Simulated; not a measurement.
# B3La3Pt6, PBEsol: a self-consistent calculation at fixed positions

Program: an electronic-structure code (development build), plane waves with its own PAW datasets. The cell is disordered. It was generated, and needn't be a real material.

## Input

Lengths are in Å, energies in eV and positions fractional. Keys for the starting density, mixing and convergence are left out.

```yaml
crystal:
  lattice:
    - [5.969415, -0.301466, -0.704145]
    - [0.914726, 5.150546, -0.314289]
    - [-0.668801, 0.568697, 6.990364]
  atoms:
    - { symbol: B, position: [0.632994, 0.808659, 0.581137] }
    - { symbol: B, position: [0.95792, 0.862853, 0.534364] }
    - { symbol: B, position: [0.848896, 0.544486, 0.509129] }
    - { symbol: La, position: [0.335081, 0.586896, 0.720701] }
    - { symbol: La, position: [0.890859, 0.372853, 0.863617] }
    - { symbol: La, position: [0.789735, 0.887267, 0.120422] }
    - { symbol: Pt, position: [0.147025, 0.175688, 0.496118] }
    - { symbol: Pt, position: [0.394436, 0.940506, 0.295533] }
    - { symbol: Pt, position: [0.336347, 0.081432, 0.874594] }
    - { symbol: Pt, position: [0.596286, 0.276423, 0.48265] }
    - { symbol: Pt, position: [0.200283, 0.551403, 0.303083] }
    - { symbol: Pt, position: [0.496015, 0.373578, 0.125215] }
kpoints:
  mp_grid: { grid: [3, 4, 3], shift: [0.5, 0.0, 0.5] }
magnetization:
  spin_polarized: false
scf:
  occupations: { method: fermi_dirac }
  lower_state_search: "off"
hamiltonian:
  pseudopotentials: { kind: paw }
  xc: pbesol
basis:
  ecutwfc: 420
```

## Result

- Free energy: -93244.1472 eV per cell, -7770.3456 eV per atom (its zero depends on the PAW datasets)
- Energy extrapolated to zero smearing: -93244.0359 eV per cell
- Valence electrons: 150
- k-points at the start of the run: 19
- Spin: not polarised

Electrons near each atom are the smooth valence density's integral over a sphere (radii in Å: B 1.15, La 1.40, Pt 1.40). The spheres may overlap, only waves up to 11 Å⁻¹ are summed, and the values aren't ionic charges.

| Atom | Electrons |
|---|---|
| B 1 | 2.59 |
| B 2 | 2.67 |
| B 3 | 2.78 |
| La 4 | 8.57 |
| La 5 | 8.36 |
| La 6 | 8.36 |
| Pt 7 | 17.27 |
| Pt 8 | 17.30 |
| Pt 9 | 17.19 |
| Pt 10 | 17.29 |
| Pt 11 | 17.32 |
| Pt 12 | 17.29 |

Long-wave Fourier components of the smooth valence density, as the integral over the cell of the density times exp(-iG·r), in electrons:

| h k l | d, Å | Re | Im |
|---|---|---|---|
| 0 0 1 | 6.878 | -16.2 | -21.8 |
| 1 0 0 | 5.825 | -28.4 | -31.5 |
| 0 1 0 | 5.193 | 0.65 | -28.2 |
| 1 0 -1 | 5.013 | -1.33 | -5.28 |
| 0 1 1 | 4.210 | 6.82 | 11.0 |
| 1 1 0 | 4.165 | -6.14 | 4.74 |
| 0 1 -1 | 4.081 | -6.63 | 2.69 |
| 1 0 1 | 4.035 | -13.3 | 16.7 |
| 1 1 -1 | 3.785 | -22.7 | 6.48 |
| 1 -1 0 | 3.640 | -3.35 | -16.1 |
| 1 -1 -1 | 3.451 | -0.55 | -11.4 |
| 0 0 2 | 3.439 | 2.78 | 12.9 |
| 1 1 1 | 3.375 | 13.2 | -0.66 |
| 1 0 -2 | 3.290 | -15.1 | 13.2 |

This state isn't known to be the ground state.
